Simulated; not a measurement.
# Rh3NbAu4Hg2, BLYP +U: a self-consistent calculation at fixed positions

Program: an electronic-structure code (development build), plane waves with its own PAW datasets. The cell is a stack of two films. It was generated, and needn't be a real material.

## Input

Lengths are in Å, energies in eV and positions fractional. Keys for the starting density, mixing and convergence are left out.

```yaml
crystal:
  lattice:
    - [4.535523, -0.01214, -0.011407]
    - [0.009354, -3.452024, -0.064753]
    - [-0.033576, 0.247361, 12.964158]
  atoms:
    - { symbol: Rh, position: [0.029588, 0.635294, 0.075134] }
    - { symbol: Rh, position: [0.522194, 0.119994, 0.079432] }
    - { symbol: Rh, position: [0.003958, 0.083221, 0.21755] }
    - { symbol: Nb, position: [0.519477, 0.616247, 0.231041] }
    - { symbol: Au, position: [0.532093, 0.639625, 0.612722] }
    - { symbol: Au, position: [0.058167, 0.654286, 0.912668] }
    - { symbol: Au, position: [0.083514, 0.610967, 0.499326] }
    - { symbol: Au, position: [0.540801, 0.661022, 0.82078] }
    - { symbol: Hg, position: [0.560165, 0.14432, 0.407502] }
    - { symbol: Hg, position: [0.03585, 0.137758, 0.708731] }
kpoints:
  mp_grid: { grid: [4, 5, 2], shift: [0.0, 0.5, 0.0] }
magnetization:
  spin_polarized: false
scf:
  occupations: { method: gaussian, width: 0.2625 }
  lower_state_search: "off"
hamiltonian:
  pseudopotentials: { kind: paw }
  xc: blyp
  hubbard:
    projectors: all-electron-ortho-atomic
    sites: [{ species: Nb, l: d, u: 3.14, j: 0.41 }]
basis:
  ecutwfc: 420
```

## Result

- Free energy: -104194.8861 eV per cell, -10419.4886 eV per atom (its zero depends on the PAW datasets)
- Energy extrapolated to zero smearing: -104194.7592 eV per cell
- Valence electrons: 180
- k-points at the start of the run: 22
- Spin: not polarised

Electrons near each atom are the smooth valence density's integral over a sphere (radii in Å: Rh 1.40, Nb 1.40, Au 1.40, Hg 1.40). The spheres may overlap, only waves up to 11 Å⁻¹ are summed, and the values aren't ionic charges.

| Atom | Electrons |
|---|---|
| Rh 1 | 16.78 |
| Rh 2 | 16.18 |
| Rh 3 | 16.32 |
| Nb 4 | 11.21 |
| Au 5 | 17.87 |
| Au 6 | 18.29 |
| Au 7 | 17.81 |
| Au 8 | 17.89 |
| Hg 9 | 18.61 |
| Hg 10 | 18.50 |

Eigenvalues of the Hubbard occupation matrices (for one spin):

- Nb 4 4d: 0.27 0.30 0.47 0.50 0.51

Long-wave Fourier components of the smooth valence density, as its integral over the cell times exp(-iG·r), in electrons:

| h k l | d, Å | Re | Im |
|---|---|---|---|
| 0 0 1 | 12.957 | 4.07 | 2.34 |
| 0 0 2 | 6.479 | 0.70 | -14.7 |
| 1 0 0 | 4.535 | 2.71 | -3.63 |
| 0 0 3 | 4.319 | -16.9 | -9.92 |
| 1 0 -1 | 4.287 | 9.20 | -5.79 |
| 1 0 1 | 4.274 | 18.2 | 1.54 |
| 1 0 -2 | 3.724 | 5.81 | 0.32 |
| 1 0 2 | 3.707 | 1.03 | -14.5 |
| 0 1 0 | 3.450 | -9.71 | 18.7 |
| 0 1 -1 | 3.366 | 17.8 | 26.0 |
| 0 1 1 | 3.303 | -18.2 | -6.42 |
| 0 0 4 | 3.239 | -5.84 | 5.95 |
| 1 0 -3 | 3.135 | -6.81 | -6.28 |
| 1 0 3 | 3.120 | 2.08 | 12.5 |

This state isn't known to be the ground state.
